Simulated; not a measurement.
# TeO2K2, r2SCAN: a self-consistent calculation at fixed positions

Program: an electronic-structure code (development build), plane waves with its own PAW datasets. The cell is a known structure type with other elements put in, then strained and with its atoms displaced. It was generated, and needn't be a real material.

## Input

Lengths are in Å, energies in eV and positions fractional. Keys for the starting density, mixing and convergence are left out.

```yaml
crystal:
  lattice:
    - [-0.161806, 4.160916, 0.007239]
    - [4.172586, -0.161806, -0.001498]
    - [2.007759, 1.988103, -6.545669]
  atoms:
    - { symbol: Te, position: [0.972008, 0.095122, 0.979228] }
    - { symbol: O, position: [0.230591, 0.722085, 0.466397] }
    - { symbol: O, position: [0.739143, 0.253885, 0.481383] }
    - { symbol: K, position: [0.380672, 0.316631, 0.282839] }
    - { symbol: K, position: [0.709604, 0.669909, 0.680903] }
kpoints:
  mp_grid: { grid: [5, 5, 3], shift: [0.5, 0.0, 0.0] }
magnetization:
  spin_polarized: false
scf:
  occupations: { method: gaussian, width: 0.0209 }
  lower_state_search: "off"
hamiltonian:
  pseudopotentials: { kind: paw }
  xc: r2scan
basis:
  ecutwfc: 500
```

## Result

- Free energy: -11210.5711 eV per cell, -2242.1142 eV per atom (its zero depends on the PAW datasets)
- Energy extrapolated to zero smearing: -11210.5701 eV per cell
- Valence electrons: 46
- k-points at the start of the run: 38
- Spin: not polarised

Electrons near each atom are the smooth valence density's integral over a sphere (radii in Å: Te 1.40, O 0.95, K 1.40). The spheres may overlap, only waves up to 11 Å⁻¹ are summed, and the values aren't ionic charges.

| Atom | Electrons |
|---|---|
| Te 1 | 13.88 |
| O 2 | 5.36 |
| O 3 | 5.35 |
| K 4 | 8.03 |
| K 5 | 8.02 |

Long-wave Fourier components of the smooth valence density, as its integral over the cell times exp(-iG·r), in electrons:

| h k l | d, Å | Re | Im |
|---|---|---|---|
| 0 0 1 | 6.548 | -2.35 | -0.62 |
| 0 1 1 | 3.968 | 2.85 | -6.16 |
| 0 1 0 | 3.967 | 2.81 | -6.73 |
| 1 0 0 | 3.961 | 5.37 | 3.81 |
| 1 0 1 | 3.954 | 2.10 | 4.62 |
| 0 0 2 | 3.274 | 9.91 | 3.60 |
| 1 -1 0 | 3.061 | 7.57 | 3.15 |
| 0 1 2 | 3.014 | 16.0 | -1.35 |
| 1 0 -1 | 3.014 | 18.7 | -3.41 |
| 0 1 -1 | 3.012 | 17.5 | -7.02 |
| 1 0 2 | 3.003 | 18.8 | 3.90 |
| 1 1 1 | 2.832 | 9.63 | -6.47 |
| 1 -1 -1 | 2.776 | 13.1 | 4.95 |
| 1 -1 1 | 2.770 | 9.96 | 9.06 |

This state isn't known to be the ground state.
